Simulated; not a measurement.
# Bi4Sm2Au2, PBE: a self-consistent calculation at fixed positions

Program: an electronic-structure code (development build), plane waves with its own PAW datasets. The cell is strained, with displaced atoms. It was generated, and needn't be a real material.

## Input

Lengths are in Å, energies in eV and positions fractional. Keys for the starting density, mixing and convergence are left out.

```yaml
crystal:
  lattice:
    - [4.504314, -0.000625, 0.019147]
    - [-0.000625, 4.507893, -0.01681]
    - [0.040579, -0.035627, 9.550892]
  atoms:
    - { symbol: Bi, position: [0.241885, 0.257556, 0.825306] }
    - { symbol: Bi, position: [0.793022, 0.730125, 0.185728] }
    - { symbol: Sm, position: [0.787213, 0.801625, 0.773647] }
    - { symbol: Sm, position: [0.247313, 0.301466, 0.237721] }
    - { symbol: Bi, position: [0.723587, 0.300722, 0.479907] }
    - { symbol: Bi, position: [0.233515, 0.709933, 0.512243] }
    - { symbol: Au, position: [0.782513, 0.325607, 0.982595] }
    - { symbol: Au, position: [0.260487, 0.769646, 0.019403] }
kpoints:
  mp_grid: { grid: [4, 4, 2], shift: [0.0, 0.5, 0.5] }
magnetization:
  spin_polarized: false
scf:
  occupations: { method: fermi_dirac }
  lower_state_search: "off"
hamiltonian:
  pseudopotentials: { kind: paw }
  xc: pbe
basis:
  ecutwfc: 420
```

## Result

- Free energy: -92367.1604 eV per cell, -11545.8951 eV per atom (its zero depends on the PAW datasets)
- Energy extrapolated to zero smearing: -92366.3777 eV per cell
- Valence electrons: 130
- k-points at the start of the run: 16
- Spin: not polarised

Electrons near each atom are the smooth valence density's integral over a sphere (radii in Å: Bi 1.40, Sm 1.40, Au 1.40). The spheres may overlap, only waves up to 11 Å⁻¹ are summed, and the values aren't ionic charges.

| Atom | Electrons |
|---|---|
| Bi 1 | 13.09 |
| Bi 2 | 13.11 |
| Sm 3 | 13.81 |
| Sm 4 | 13.86 |
| Bi 5 | 12.96 |
| Bi 6 | 12.96 |
| Au 7 | 18.11 |
| Au 8 | 18.04 |

Long-wave Fourier components of the smooth valence density, as the integral over the cell of the density times exp(-iG·r), in electrons:

| h k l | d, Å | Re | Im |
|---|---|---|---|
| 0 0 1 | 9.550 | 23.3 | -1.44 |
| 0 0 2 | 4.775 | 14.3 | 3.41 |
| 0 1 0 | 4.508 | -13.1 | 1.69 |
| 1 0 0 | 4.504 | 7.85 | -1.11 |
| 0 1 -1 | 4.088 | 1.59 | -5.76 |
| 1 0 1 | 4.087 | -0.28 | 0.89 |
| 0 1 1 | 4.065 | -0.58 | 8.36 |
| 1 0 -1 | 4.061 | 8.90 | -1.18 |
| 1 0 2 | 3.291 | -3.24 | -1.02 |
| 0 1 -2 | 3.290 | -25.8 | 1.13 |
| 0 1 2 | 3.266 | 10.2 | 0.73 |
| 1 0 -2 | 3.263 | -2.61 | -0.10 |
| 1 -1 0 | 3.187 | -6.20 | -5.20 |
| 1 1 0 | 3.186 | 4.77 | 0.43 |

This state isn't known to be the ground state. Spin polarisation was switched off, and a magnetic state may lie much lower.
